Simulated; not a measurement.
# CdIn2Te4, PBE: a self-consistent calculation at fixed positions

Program: an electronic-structure code (development build), plane waves with its own PAW datasets. The cell is strained, with displaced atoms. It was generated, and needn't be a real material.

## Input

Lengths are in Å, energies in eV and positions fractional. Keys for the starting density, mixing and convergence are left out.

```yaml
crystal:
  lattice:
    - [-0.038733, 6.29322, -0.043868]
    - [6.256301, -0.038733, 0.066428]
    - [3.042404, 3.17108, -6.354553]
  atoms:
    - { symbol: Cd, position: [0.04619, 0.99365, 0.005907] }
    - { symbol: In, position: [0.525257, 0.521616, 0.977968] }
    - { symbol: In, position: [0.767027, 0.246595, 0.484245] }
    - { symbol: Te, position: [0.364565, 0.367478, 0.756037] }
    - { symbol: Te, position: [0.614293, 0.133385, 0.241193] }
    - { symbol: Te, position: [0.899166, 0.823581, 0.732223] }
    - { symbol: Te, position: [0.154686, 0.647352, 0.239436] }
kpoints:
  mp_grid: { grid: [3, 3, 3], shift: [0.0, 0.5, 0.0] }
magnetization:
  spin_polarized: false
scf:
  occupations: { method: fermi_dirac }
  lower_state_search: "off"
hamiltonian:
  pseudopotentials: { kind: paw }
  xc: pbe
basis:
  ecutwfc: 420
```

## Result

- Free energy: -47371.3131 eV per cell, -6767.3304 eV per atom (its zero depends on the PAW datasets)
- Energy extrapolated to zero smearing: -47371.3130 eV per cell
- Valence electrons: 110
- k-points at the start of the run: 14
- Spin: not polarised

Electrons near each atom are the smooth valence density's integral over a sphere (radii in Å: Cd 1.40, In 1.40, Te 1.40). The spheres may overlap, only waves up to 11 Å⁻¹ are summed, and the values aren't ionic charges.

| Atom | Electrons |
|---|---|
| Cd 1 | 18.88 |
| In 2 | 11.66 |
| In 3 | 11.40 |
| Te 4 | 14.22 |
| Te 5 | 14.16 |
| Te 6 | 14.19 |
| Te 7 | 14.21 |

Long-wave Fourier components of the smooth valence density, as its integral over the cell times exp(-iG·r), in electrons:

| h k l | d, Å | Re | Im |
|---|---|---|---|
| 0 0 1 | 6.364 | 18.6 | -0.27 |
| 1 0 1 | 5.672 | 4.10 | -13.2 |
| 0 1 0 | 5.661 | 4.94 | -5.71 |
| 1 0 0 | 5.610 | 6.73 | 2.93 |
| 0 1 1 | 5.568 | 3.14 | 5.06 |
| 1 -1 0 | 4.463 | 14.2 | -10.6 |
| 1 1 1 | 4.409 | 15.5 | -12.9 |
| 1 -1 1 | 3.697 | 33.7 | 38.6 |
| 1 1 0 | 3.633 | 31.8 | 35.9 |
| 1 1 2 | 3.616 | 35.4 | -46.3 |
| 1 -1 -1 | 3.613 | 25.5 | -49.3 |
| 0 1 -1 | 3.546 | 7.40 | 13.8 |
| 1 0 2 | 3.540 | 6.88 | 3.31 |
| 1 0 -1 | 3.496 | 3.26 | -14.1 |

This state isn't known to be the ground state.
